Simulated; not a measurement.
# Cd8Ti4, PBE: a self-consistent calculation at fixed positions

Program: an electronic-structure code (development build), plane waves with its own PAW datasets. The cell is a known structure type with other elements put in, at an estimated volume. It was generated, and needn't be a real material.

## Input

Lengths are in Å, energies in eV and positions fractional. Keys for the starting density, mixing and convergence are left out.

```yaml
crystal:
  lattice:
    - [2.789566, 4.831669, 0.0]
    - [-2.789566, 4.831669, 0.0]
    - [0.0, 0.0, 9.163383]
  atoms:
    - { symbol: Cd, position: [0.0, 0.0, 0.0] }
    - { symbol: Cd, position: [0.0, 0.0, 0.5] }
    - { symbol: Cd, position: [0.82786, 0.82786, 0.25] }
    - { symbol: Cd, position: [0.17214, 0.65572, 0.75] }
    - { symbol: Cd, position: [0.34428, 0.82786, 0.25] }
    - { symbol: Cd, position: [0.17214, 0.17214, 0.75] }
    - { symbol: Cd, position: [0.82786, 0.34428, 0.25] }
    - { symbol: Cd, position: [0.65572, 0.17214, 0.75] }
    - { symbol: Ti, position: [0.3333, 0.3334, 0.06398] }
    - { symbol: Ti, position: [0.6666, 0.6667, 0.56398] }
    - { symbol: Ti, position: [0.3333, 0.3334, 0.43602] }
    - { symbol: Ti, position: [0.6667, 0.6667, 0.93602] }
kpoints:
  mp_grid: { grid: [4, 4, 2], shift: [0.0, 0.0, 0.0] }
magnetization:
  spin_polarized: false
scf:
  occupations: { method: gaussian, width: 0.1189 }
  lower_state_search: "off"
hamiltonian:
  pseudopotentials: { kind: paw }
  xc: pbe
basis:
  ecutwfc: 420
```

## Result

- Free energy: -76031.7983 eV per cell, -6335.9832 eV per atom (its zero depends on the PAW datasets)
- Energy extrapolated to zero smearing: -76031.7199 eV per cell
- Valence electrons: 208
- k-points at the start of the run: 14
- Spin: not polarised

Electrons near each atom are the smooth valence density's integral over a sphere (radii in Å: Cd 1.40, Ti 1.40). The spheres may overlap, only waves up to 11 Å⁻¹ are summed, and the values aren't ionic charges.

| Atom | Electrons |
|---|---|
| Cd 1 | 18.89 |
| Cd 2 | 18.89 |
| Cd 3 | 18.92 |
| Cd 4 | 18.92 |
| Cd 5 | 18.92 |
| Cd 6 | 18.92 |
| Cd 7 | 18.92 |
| Cd 8 | 18.92 |
| Ti 9 | 10.45 |
| Ti 10 | 10.45 |
| Ti 11 | 10.45 |
| Ti 12 | 10.45 |

Long-wave Fourier components of the smooth valence density, as its integral over the cell times exp(-iG·r), in electrons:

| h k l | d, Å | Re | Im |
|---|---|---|---|
| 0 1 0 | 4.832 | 27.4 | 0.01 |
| 1 0 0 | 4.832 | 27.4 | 0.00 |
| 1 1 0 | 4.832 | 27.4 | 0.00 |
| 0 0 2 | 4.582 | -40.3 | 0.00 |
| 0 1 1 | 4.274 | 18.0 | 0.00 |
| 0 1 -1 | 4.274 | -18.0 | 0.00 |
| 1 0 1 | 4.274 | 18.0 | 0.00 |
| 1 0 -1 | 4.274 | -18.0 | 0.00 |
| 1 1 1 | 4.274 | -18.0 | 0.00 |
| 1 1 -1 | 4.274 | 18.0 | 0.00 |
| 0 1 2 | 3.325 | 7.01 | 0.00 |
| 0 1 -2 | 3.325 | 7.01 | 0.00 |
| 1 0 2 | 3.325 | 7.01 | 0.00 |
| 1 0 -2 | 3.325 | 7.01 | 0.00 |

This state isn't known to be the ground state.
